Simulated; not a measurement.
# Si2CeAg2, PBE: a self-consistent calculation at fixed positions

Program: an electronic-structure code (development build), plane waves with its own PAW datasets. The cell is a slab in vacuum. It was generated, and needn't be a real material.

## Input

Lengths are in Å, energies in eV and positions fractional. Keys for the starting density, mixing and convergence are left out.

```yaml
crystal:
  lattice:
    - [5.839152, 0.0, 0.0]
    - [1.41962, 3.977879, 0.0]
    - [0.0, 0.0, 13.235038]
  atoms:
    - { symbol: Si, position: [0.48012, 0.274696, 0.283763] }
    - { symbol: Si, position: [0.721788, 0.623155, 0.011389] }
    - { symbol: Ce, position: [0.129498, 0.923976, 0.123144] }
    - { symbol: Ag, position: [0.749919, 0.613807, 0.212208] }
    - { symbol: Ag, position: [0.537693, 0.220375, 0.065787] }
kpoints:
  mp_grid: { grid: [4, 5, 1], shift: [0.0, 0.0, 0.0] }
magnetization:
  spin_polarized: false
scf:
  occupations: { method: gaussian, width: 0.0458 }
  lower_state_search: "off"
hamiltonian:
  pseudopotentials: { kind: paw }
  xc: pbe
basis:
  ecutwfc: 420
```

## Result

- Free energy: -23025.1716 eV per cell, -4605.0343 eV per atom (its zero depends on the PAW datasets)
- Energy extrapolated to zero smearing: -23025.1662 eV per cell
- Valence electrons: 58
- k-points at the start of the run: 11
- Spin: not polarised

Electrons near each atom are the smooth valence density's integral over a sphere (radii in Å: Si 1.40, Ce 1.40, Ag 1.40). The spheres may overlap, only waves up to 11 Å⁻¹ are summed, and the values aren't ionic charges.

| Atom | Electrons |
|---|---|
| Si 1 | 2.79 |
| Si 2 | 3.14 |
| Ce 3 | 9.19 |
| Ag 4 | 18.06 |
| Ag 5 | 18.21 |

Long-wave Fourier components of the smooth valence density, as the integral over the cell of the density times exp(-iG·r), in electrons:

| h k l | d, Å | Re | Im |
|---|---|---|---|
| 0 0 1 | 13.235 | 32.4 | -37.3 |
| 0 0 2 | 6.617 | -3.19 | -29.3 |
| 1 0 0 | 5.499 | -13.5 | 16.7 |
| 1 0 1 | 5.079 | 2.64 | 10.6 |
| 1 0 -1 | 5.079 | -23.5 | 0.75 |
| 0 0 3 | 4.412 | -6.76 | -7.10 |
| 1 0 2 | 4.229 | -3.53 | -3.60 |
| 1 0 -2 | 4.229 | -13.3 | -14.2 |
| 0 1 0 | 3.978 | -4.40 | -2.40 |
| 1 1 0 | 3.906 | -3.91 | 1.77 |
| 0 1 1 | 3.809 | 6.53 | -1.10 |
| 0 1 -1 | 3.809 | -1.38 | -13.4 |
| 1 1 1 | 3.747 | -3.14 | 12.4 |
| 1 1 -1 | 3.747 | 6.25 | 2.54 |

This state isn't known to be the ground state. Spin polarisation was switched off, and a magnetic state may lie much lower.
